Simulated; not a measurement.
# Gd2Ag4SnIn, PBE: a self-consistent calculation at fixed positions

Program: an electronic-structure code (development build), plane waves with its own PAW datasets. The cell is a crystal's, with a point defect. It was generated, and needn't be a real material.

## Input

Lengths are in Å, energies in eV and positions fractional. Keys for the starting density, mixing and convergence are left out.

```yaml
crystal:
  lattice:
    - [-3.542001, 0.06935, 3.595202]
    - [3.58289, -0.003652, 3.636091]
    - [-0.073003, 7.021599, 0.065698]
  atoms:
    - { symbol: Gd, position: [0.995414, 0.002994, 0.520115] }
    - { symbol: Gd, position: [0.52121, 0.495762, 0.990472] }
    - { symbol: Ag, position: [0.994706, 0.498547, 0.247981] }
    - { symbol: Ag, position: [0.486267, 0.004557, 0.763888] }
    - { symbol: Ag, position: [0.985636, 0.48359, 0.75353] }
    - { symbol: Ag, position: [0.500379, 0.991539, 0.247799] }
    - { symbol: Sn, position: [0.001053, 0.00441, 0.010506] }
    - { symbol: In, position: [0.488291, 0.497689, 0.507779] }
kpoints:
  mp_grid: { grid: [4, 4, 3], shift: [0.5, 0.0, 0.5] }
magnetization:
  spin_polarized: false
scf:
  occupations: { method: fermi_dirac }
  lower_state_search: "off"
hamiltonian:
  pseudopotentials: { kind: paw }
  xc: pbe
basis:
  ecutwfc: 420
```

## Result

- Free energy: -60637.4874 eV per cell, -7579.6859 eV per atom (its zero depends on the PAW datasets)
- Energy extrapolated to zero smearing: -60636.5895 eV per cell
- Valence electrons: 139
- k-points at the start of the run: 24
- Spin: not polarised

Electrons near each atom are the smooth valence density's integral over a sphere (radii in Å: Gd 1.40, Ag 1.40, Sn 1.40, In 1.40). The spheres may overlap, only waves up to 11 Å⁻¹ are summed, and the values aren't ionic charges.

| Atom | Electrons |
|---|---|
| Gd 1 | 15.83 |
| Gd 2 | 15.87 |
| Ag 3 | 18.05 |
| Ag 4 | 18.10 |
| Ag 5 | 18.11 |
| Ag 6 | 18.05 |
| Sn 7 | 12.21 |
| In 8 | 11.42 |

Long-wave Fourier components of the smooth valence density, as its integral over the cell times exp(-iG·r), in electrons:

| h k l | d, Å | Re | Im |
|---|---|---|---|
| 0 0 1 | 7.020 | 3.33 | 2.64 |
| 0 1 0 | 5.104 | 0.83 | -2.56 |
| 1 0 0 | 5.045 | 0.92 | 2.15 |
| 1 0 1 | 4.152 | -6.94 | 1.73 |
| 0 1 -1 | 4.132 | -8.06 | -0.08 |
| 0 1 1 | 4.125 | -2.66 | -0.54 |
| 1 0 -1 | 4.044 | -7.52 | 2.11 |
| 1 1 0 | 3.615 | -14.3 | -5.62 |
| 1 -1 0 | 3.562 | -14.5 | -1.64 |
| 0 0 2 | 3.510 | -14.8 | -1.30 |
| 1 1 1 | 3.239 | 0.96 | -0.23 |
| 1 -1 1 | 3.203 | 0.58 | -0.70 |
| 1 1 -1 | 3.190 | -3.19 | -4.60 |
| 1 -1 -1 | 3.150 | -2.97 | -4.66 |

This state isn't known to be the ground state.
